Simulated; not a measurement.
# Cl6K2Mn, PBE: a self-consistent calculation at fixed positions

Program: an electronic-structure code (development build), plane waves with its own PAW datasets. The cell is strained, with displaced atoms. It was generated, and needn't be a real material.

## Input

Lengths are in Å, energies in eV and positions fractional. Keys for the starting density, mixing and convergence are left out.

```yaml
crystal:
  lattice:
    - [-0.140289, 4.694271, 4.690807]
    - [4.916004, -0.030107, 4.580625]
    - [4.978525, 4.646611, -0.092629]
  atoms:
    - { symbol: Cl, position: [0.760649, 0.242903, 0.277225] }
    - { symbol: Cl, position: [0.219396, 0.748079, 0.252803] }
    - { symbol: Cl, position: [0.211691, 0.751096, 0.773949] }
    - { symbol: Cl, position: [0.811357, 0.270974, 0.745238] }
    - { symbol: Cl, position: [0.241303, 0.18518, 0.7442] }
    - { symbol: Cl, position: [0.756799, 0.742685, 0.228904] }
    - { symbol: K, position: [0.235563, 0.220934, 0.281698] }
    - { symbol: K, position: [0.696772, 0.778929, 0.775763] }
    - { symbol: Mn, position: [0.987876, 0.002526, 0.004042] }
kpoints:
  mp_grid: { grid: [3, 4, 3], shift: [0.0, 0.5, 0.5] }
magnetization:
  spin_polarized: false
scf:
  occupations: { method: cold, width: 0.129 }
  lower_state_search: "off"
hamiltonian:
  pseudopotentials: { kind: paw }
  xc: pbe
basis:
  ecutwfc: 420
```

## Result

- Free energy: -13461.0353 eV per cell, -1495.6706 eV per atom (its zero depends on the PAW datasets)
- Energy extrapolated to zero smearing: -13461.0114 eV per cell
- Valence electrons: 75
- k-points at the start of the run: 18
- Spin: not polarised

Electrons near each atom are the smooth valence density's integral over a sphere (radii in Å: Cl 1.28, K 1.40, Mn 1.40). The spheres may overlap, only waves up to 11 Å⁻¹ are summed, and the values aren't ionic charges.

| Atom | Electrons |
|---|---|
| Cl 1 | 6.16 |
| Cl 2 | 6.22 |
| Cl 3 | 6.19 |
| Cl 4 | 6.32 |
| Cl 5 | 6.33 |
| Cl 6 | 6.20 |
| K 7 | 7.82 |
| K 8 | 7.82 |
| Mn 9 | 15.02 |

Long-wave Fourier components of the smooth valence density, as the integral over the cell of the density times exp(-iG·r), in electrons:

| h k l | d, Å | Re | Im |
|---|---|---|---|
| 1 0 0 | 5.639 | 17.0 | 0.47 |
| 0 0 1 | 5.566 | 13.0 | -0.30 |
| 0 1 0 | 5.473 | 17.2 | 0.39 |
| 1 1 1 | 5.430 | 16.5 | 0.56 |
| 0 1 1 | 5.013 | 9.58 | 6.26 |
| 1 0 1 | 4.685 | 9.95 | 1.30 |
| 1 1 0 | 4.679 | 9.54 | -4.89 |
| 1 0 -1 | 3.494 | 12.9 | 3.30 |
| 1 -1 0 | 3.451 | 13.2 | 1.24 |
| 1 1 2 | 3.396 | 13.8 | 4.48 |
| 1 2 1 | 3.352 | 14.4 | -4.59 |
| 2 1 1 | 3.316 | 15.4 | 3.21 |
| 0 1 -1 | 3.305 | 13.6 | 2.87 |
| 1 -1 -1 | 3.035 | 12.8 | 2.10 |

This state isn't known to be the ground state. Spin polarisation was switched off, and a magnetic state may lie much lower.
